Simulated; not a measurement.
# SrGa4, PBE with spin-orbit coupling: a self-consistent calculation at fixed positions

Program: an electronic-structure code (development build), plane waves with its own PAW datasets. The cell is strained, with displaced atoms. It was generated, and needn't be a real material.

## Input

Lengths are in Å, energies in eV and positions fractional. Keys for the starting density, mixing and convergence are left out.

```yaml
crystal:
  lattice:
    - [-0.062209, 4.417818, -0.072355]
    - [4.560181, -0.062209, 0.039613]
    - [2.201031, 2.265396, -5.358746]
  atoms:
    - { symbol: Sr, position: [0.970145, 0.942051, 0.017398] }
    - { symbol: Ga, position: [0.343665, 0.374865, 0.251921] }
    - { symbol: Ga, position: [0.630313, 0.657457, 0.762762] }
    - { symbol: Ga, position: [0.752111, 0.260563, 0.476896] }
    - { symbol: Ga, position: [0.280011, 0.757017, 0.482698] }
kpoints:
  mp_grid: { grid: [5, 4, 4], shift: [0.5, 0.5, 0.5] }
magnetization:
  noncollinear: true
  spin_orbit: true
scf:
  occupations: { method: gaussian, width: 0.0414 }
hamiltonian:
  pseudopotentials: { kind: paw_fr }
  xc: pbe
basis:
  ecutwfc: 420
```

## Result

- Free energy: -18678.8724 eV per cell, -3735.7745 eV per atom (its zero depends on the PAW datasets)
- Energy extrapolated to zero smearing: -18678.8720 eV per cell
- Valence electrons: 62
- k-points at the start of the run: 40
- Spin: spinor wavefunctions, with every site's spin moment under 0.01 μB

Electrons near each atom are the smooth valence density's integral over a sphere (radii in Å: Sr 1.40, Ga 1.40). The spheres may overlap, only waves up to 11 Å⁻¹ are summed, and the values aren't ionic charges.

| Atom | Electrons |
|---|---|
| Sr 1 | 8.07 |
| Ga 2 | 12.22 |
| Ga 3 | 12.07 |
| Ga 4 | 12.09 |
| Ga 5 | 12.07 |

Long-wave Fourier components of the smooth valence density, as its integral over the cell times exp(-iG·r), in electrons:

| h k l | d, Å | Re | Im |
|---|---|---|---|
| 0 0 1 | 5.340 | -14.4 | -3.71 |
| 0 1 0 | 4.218 | -7.63 | 3.70 |
| 0 1 1 | 4.167 | -10.7 | 4.08 |
| 1 0 1 | 4.127 | -8.50 | -0.06 |
| 1 0 0 | 4.034 | -8.74 | 0.29 |
| 1 -1 0 | 3.215 | 4.61 | 3.43 |
| 1 1 1 | 3.129 | 3.73 | 1.42 |
| 0 1 -1 | 2.829 | 17.6 | 1.11 |
| 1 0 2 | 2.816 | 12.1 | -0.55 |
| 1 -1 1 | 2.799 | 22.2 | 0.31 |
| 0 1 2 | 2.783 | 14.4 | -1.24 |
| 1 0 -1 | 2.728 | 18.1 | 2.58 |
| 1 1 2 | 2.713 | 25.6 | 2.40 |
| 1 -1 -1 | 2.712 | 21.2 | -3.11 |

This state isn't known to be the ground state.
